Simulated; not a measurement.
# Sr2Fe2N6Li6, a composed functional: a self-consistent calculation at fixed positions

Program: an electronic-structure code (development build), plane waves with its own PAW datasets. The cell is a known structure type with other elements put in, at an estimated volume. It was generated, and needn't be a real material.

## Input

Lengths are in Å, energies in eV and positions fractional. Keys for the starting density, mixing and convergence are left out.

```yaml
crystal:
  lattice:
    - [5.856325, 0.0, 0.0]
    - [-2.928163, 5.071734, 0.0]
    - [-2.928163, 1.690578, 6.359096]
  atoms:
    - { symbol: Sr, position: [0.33731, 0.66269, 0.01193] }
    - { symbol: Sr, position: [0.66269, 0.33731, 0.98807] }
    - { symbol: Fe, position: [0.06643, 0.93357, 0.19929] }
    - { symbol: Fe, position: [0.93357, 0.06643, 0.80071] }
    - { symbol: "N", position: [0.20767, 0.09463, 0.73081] }
    - { symbol: "N", position: [0.90537, 0.38223, 0.73081] }
    - { symbol: "N", position: [0.61777, 0.79233, 0.73081] }
    - { symbol: "N", position: [0.79233, 0.90537, 0.26919] }
    - { symbol: "N", position: [0.09463, 0.61777, 0.26919] }
    - { symbol: "N", position: [0.38223, 0.20767, 0.26919] }
    - { symbol: Li, position: [0.2349, 0.523, 0.6079] }
    - { symbol: Li, position: [0.477, 0.104, 0.6079] }
    - { symbol: Li, position: [0.896, 0.7651, 0.6079] }
    - { symbol: Li, position: [0.7651, 0.477, 0.3921] }
    - { symbol: Li, position: [0.523, 0.896, 0.3921] }
    - { symbol: Li, position: [0.104, 0.2349, 0.3921] }
kpoints:
  mp_grid: { grid: [4, 4, 3], shift: [0.0, 0.0, 0.5] }
magnetization:
  spin_polarized: false
scf:
  occupations: { method: fermi_dirac }
  lower_state_search: "off"
hamiltonian:
  pseudopotentials: { kind: paw }
  xc: { exchange: r2scan, correlation: pbesol }
basis:
  ecutwfc: 500
```

## Result

- Free energy: -19661.0780 eV per cell, -1228.8174 eV per atom (its zero depends on the PAW datasets)
- Energy extrapolated to zero smearing: -19660.9306 eV per cell
- Valence electrons: 100
- k-points at the start of the run: 26
- Spin: not polarised

Electrons near each atom are the smooth valence density's integral over a sphere (radii in Å: Sr 1.40, Fe 1.40, N 1.02, Li 1.40). The spheres may overlap, only waves up to 11 Å⁻¹ are summed, and the values aren't ionic charges.

| Atom | Electrons |
|---|---|
| Sr 1 | 8.14 |
| Sr 2 | 8.14 |
| Fe 3 | 16.97 |
| Fe 4 | 16.97 |
| N 5 | 4.89 |
| N 6 | 4.89 |
| N 7 | 4.89 |
| N 8 | 4.89 |
| N 9 | 4.89 |
| N 10 | 4.89 |
| Li 11 | 3.32 |
| Li 12 | 3.32 |
| Li 13 | 3.32 |
| Li 14 | 3.32 |
| Li 15 | 3.32 |
| Li 16 | 3.32 |

Long-wave Fourier components of the smooth valence density, as its integral over the cell times exp(-iG·r), in electrons:

| h k l | d, Å | Re | Im |
|---|---|---|---|
| 0 0 1 | 6.359 | 9.78 | 0.00 |
| 1 0 0 | 4.902 | 20.6 | 0.00 |
| 1 -1 -1 | 4.902 | 20.6 | 0.00 |
| 0 1 0 | 4.902 | 20.6 | 0.00 |
| 1 0 -1 | 4.478 | 12.8 | 0.00 |
| 1 -1 0 | 4.478 | 12.8 | 0.00 |
| 0 1 1 | 4.478 | 12.8 | 0.00 |
| 0 1 -1 | 3.474 | -9.47 | 0.00 |
| 1 0 1 | 3.474 | -9.47 | 0.00 |
| 1 -1 -2 | 3.474 | -9.47 | 0.00 |
| 0 0 2 | 3.179 | -27.8 | 0.00 |
| 0 1 2 | 3.049 | -15.8 | 0.00 |
| 1 0 -2 | 3.049 | -15.8 | 0.00 |
| 1 -1 1 | 3.049 | -15.8 | 0.00 |

This state isn't known to be the ground state.
